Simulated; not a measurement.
# Li3CaB2, revPBE: a self-consistent calculation at fixed positions

Program: an electronic-structure code (development build), plane waves with its own PAW datasets. The cell is a known structure type with other elements put in, at an estimated volume, with no exact symmetry. It was generated, and needn't be a real material.

## Input

Lengths are in Å, energies in eV and positions fractional. Keys for the starting density, mixing and convergence are left out.

```yaml
crystal:
  lattice:
    - [5.44701368, -0.02811253, -0.01152783]
    - [-2.74785323, 4.71132935, -0.00157166]
    - [-0.0060617, -0.00445436, 2.86261128]
  atoms:
    - { symbol: Li, position: [0.494985, 0.000786, 0.981176] }
    - { symbol: Li, position: [0.482869, 0.486065, 0.040794] }
    - { symbol: Li, position: [0.982343, 0.490491, 0.990809] }
    - { symbol: Ca, position: [0.989528, 0.999021, 0.486168] }
    - { symbol: B, position: [0.339551, 0.679844, 0.482695] }
    - { symbol: B, position: [0.661724, 0.327206, 0.470004] }
kpoints:
  mp_grid: { grid: [4, 4, 6], shift: [0.0, 0.5, 0.0] }
magnetization:
  spin_polarized: false
scf:
  occupations: { method: fermi_dirac }
  lower_state_search: "off"
hamiltonian:
  pseudopotentials: { kind: paw }
  xc: revpbe
basis:
  ecutwfc: 420
```

## Result

- Free energy: -2744.5116 eV per cell, -457.4186 eV per atom (its zero depends on the PAW datasets)
- Energy extrapolated to zero smearing: -2744.4636 eV per cell
- Valence electrons: 25
- k-points at the start of the run: 48
- Spin: not polarised

Electrons near each atom are the smooth valence density's integral over a sphere (radii in Å: Li 1.40, Ca 1.40, B 1.15). The spheres may overlap, only waves up to 11 Å⁻¹ are summed, and the values aren't ionic charges.

| Atom | Electrons |
|---|---|
| Li 1 | 3.62 |
| Li 2 | 3.52 |
| Li 3 | 3.51 |
| Ca 4 | 8.55 |
| B 5 | 2.41 |
| B 6 | 2.45 |

Long-wave Fourier components of the smooth valence density, as its integral over the cell times exp(-iG·r), in electrons:

| h k l | d, Å | Re | Im |
|---|---|---|---|
| 1 -1 0 | 4.733 | 2.69 | 0.24 |
| 0 1 0 | 4.697 | 3.04 | -0.28 |
| 1 0 0 | 4.691 | 2.63 | 0.45 |
| 0 0 1 | 2.863 | -2.49 | -1.02 |
| 1 -2 0 | 2.727 | 5.50 | 0.39 |
| 2 -1 0 | 2.723 | 5.45 | 0.26 |
| 1 1 0 | 2.703 | 5.40 | 0.29 |
| 1 -1 -1 | 2.452 | -5.55 | 0.61 |
| 1 0 -1 | 2.449 | -5.49 | -0.41 |
| 0 1 -1 | 2.448 | -5.50 | -0.55 |
| 1 -1 1 | 2.447 | -5.59 | -1.38 |
| 0 1 1 | 2.441 | -5.68 | -0.05 |
| 1 0 1 | 2.438 | -5.40 | -0.29 |
| 2 -2 0 | 2.367 | 8.63 | 0.86 |

This state isn't known to be the ground state.
